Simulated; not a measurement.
# Lu2CaVO6, PBE: a self-consistent calculation at fixed positions

Program: an electronic-structure code (development build), plane waves with its own PAW datasets. The cell is a known structure type with other elements put in, then strained and with its atoms displaced. It was generated, and needn't be a real material.

## Input

Lengths are in Å, energies in eV and positions fractional. Keys for the starting density, mixing and convergence are left out.

```yaml
crystal:
  lattice:
    - [0.193936, 3.813435, 3.951373]
    - [4.101451, 0.071512, 4.073796]
    - [4.051568, 3.885975, 0.121395]
  atoms:
    - { symbol: Lu, position: [0.242234, 0.263247, 0.225879] }
    - { symbol: Lu, position: [0.755741, 0.785565, 0.703294] }
    - { symbol: Ca, position: [0.016366, 0.96533, 0.000164] }
    - { symbol: V, position: [0.487081, 0.51413, 0.505095] }
    - { symbol: O, position: [0.714447, 0.301477, 0.266541] }
    - { symbol: O, position: [0.241042, 0.754315, 0.282465] }
    - { symbol: O, position: [0.275689, 0.705622, 0.736124] }
    - { symbol: O, position: [0.737316, 0.296111, 0.723285] }
    - { symbol: O, position: [0.277592, 0.300569, 0.703013] }
    - { symbol: O, position: [0.702045, 0.732109, 0.277779] }
kpoints:
  mp_grid: { grid: [4, 4, 4], shift: [0.5, 0.0, 0.5] }
magnetization:
  spin_polarized: false
scf:
  occupations: { method: gaussian, width: 0.1116 }
  lower_state_search: "off"
hamiltonian:
  pseudopotentials: { kind: paw }
  xc: pbe
basis:
  ecutwfc: 420
```

## Result

- Free energy: -37605.4795 eV per cell, -3760.5480 eV per atom (its zero depends on the PAW datasets)
- Energy extrapolated to zero smearing: -37605.4659 eV per cell
- Valence electrons: 109
- k-points at the start of the run: 32
- Spin: not polarised

Electrons near each atom are the smooth valence density's integral over a sphere (radii in Å: Lu 1.40, Ca 1.40, V 1.40, O 0.95). The spheres may overlap, only waves up to 11 Å⁻¹ are summed, and the values aren't ionic charges.

| Atom | Electrons |
|---|---|
| Lu 1 | 22.54 |
| Lu 2 | 22.56 |
| Ca 3 | 9.37 |
| V 4 | 16.26 |
| O 5 | 5.71 |
| O 6 | 5.81 |
| O 7 | 5.85 |
| O 8 | 5.75 |
| O 9 | 5.80 |
| O 10 | 5.80 |

Long-wave Fourier components of the smooth valence density, as its integral over the cell times exp(-iG·r), in electrons:

| h k l | d, Å | Re | Im |
|---|---|---|---|
| 1 1 1 | 4.663 | -9.74 | 1.14 |
| 0 1 0 | 4.550 | -6.89 | 2.56 |
| 0 0 1 | 4.482 | -11.1 | -0.45 |
| 1 0 0 | 4.370 | -5.63 | -1.73 |
| 0 1 1 | 3.972 | -11.5 | -4.38 |
| 1 1 0 | 3.946 | -10.4 | 5.93 |
| 1 0 1 | 3.812 | -10.8 | -7.97 |
| 1 2 1 | 2.890 | 39.2 | -3.32 |
| 1 1 2 | 2.803 | 36.6 | 11.6 |
| 0 1 -1 | 2.744 | 35.4 | -8.82 |
| 2 1 1 | 2.739 | 37.5 | 2.98 |
| 1 0 -1 | 2.717 | 36.8 | -6.20 |
| 1 -1 0 | 2.701 | 36.9 | 3.87 |
| 1 2 2 | 2.451 | 0.67 | 2.99 |

This state isn't known to be the ground state.
